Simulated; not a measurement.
# S2PtK2, PBEsol: a self-consistent calculation at fixed positions

Program: an electronic-structure code (development build), plane waves with its own PAW datasets. The cell is a known structure type with other elements put in, at an estimated volume. It was generated, and needn't be a real material.

## Input

Lengths are in Å, energies in eV and positions fractional. Keys for the starting density, mixing and convergence are left out.

```yaml
crystal:
  lattice:
    - [0.0, 0.0, 3.547124]
    - [4.809081, -3.571486, 1.773562]
    - [4.809081, 3.571486, -1.773562]
  atoms:
    - { symbol: S, position: [0.705, 0.795, 0.205] }
    - { symbol: S, position: [0.295, 0.205, 0.795] }
    - { symbol: Pt, position: [0.0, 0.0, 0.0] }
    - { symbol: K, position: [0.5, 0.685, 0.685] }
    - { symbol: K, position: [0.5, 0.315, 0.315] }
kpoints:
  mp_grid: { grid: [6, 3, 3], shift: [0.5, 0.5, 0.5] }
magnetization:
  spin_polarized: false
scf:
  occupations: { method: fermi_dirac }
  lower_state_search: "off"
hamiltonian:
  pseudopotentials: { kind: paw }
  xc: pbesol
basis:
  ecutwfc: 420
```

## Result

- Free energy: -17190.3785 eV per cell, -3438.0757 eV per atom (its zero depends on the PAW datasets)
- Energy extrapolated to zero smearing: -17190.3782 eV per cell
- Valence electrons: 48
- k-points at the start of the run: 18
- Spin: not polarised

Electrons near each atom are the smooth valence density's integral over a sphere (radii in Å: S 1.32, Pt 1.40, K 1.40). The spheres may overlap, only waves up to 11 Å⁻¹ are summed, and the values aren't ionic charges.

| Atom | Electrons |
|---|---|
| S 1 | 5.53 |
| S 2 | 5.53 |
| Pt 3 | 17.35 |
| K 4 | 7.85 |
| K 5 | 7.85 |

Long-wave Fourier components of the smooth valence density, as its integral over the cell times exp(-iG·r), in electrons:

| h k l | d, Å | Re | Im |
|---|---|---|---|
| 0 0 1 | 5.734 | 12.4 | 0.00 |
| 0 1 0 | 5.734 | 12.4 | 0.00 |
| 0 1 1 | 4.809 | 14.1 | 0.00 |
| 0 1 -1 | 3.571 | 18.2 | 0.00 |
| 1 0 -1 | 3.328 | 9.93 | 0.00 |
| 1 1 0 | 3.328 | 9.93 | 0.00 |
| 1 0 0 | 3.177 | -0.66 | 0.00 |
| 1 1 -1 | 3.177 | -0.66 | 0.00 |
| 0 1 2 | 2.925 | 21.0 | 0.00 |
| 0 2 1 | 2.925 | 21.0 | 0.00 |
| 0 0 2 | 2.867 | -0.33 | 0.00 |
| 0 2 0 | 2.867 | -0.33 | 0.00 |
| 1 0 -2 | 2.651 | 14.6 | 0.00 |
| 1 1 1 | 2.651 | 14.6 | 0.00 |

This state isn't known to be the ground state.
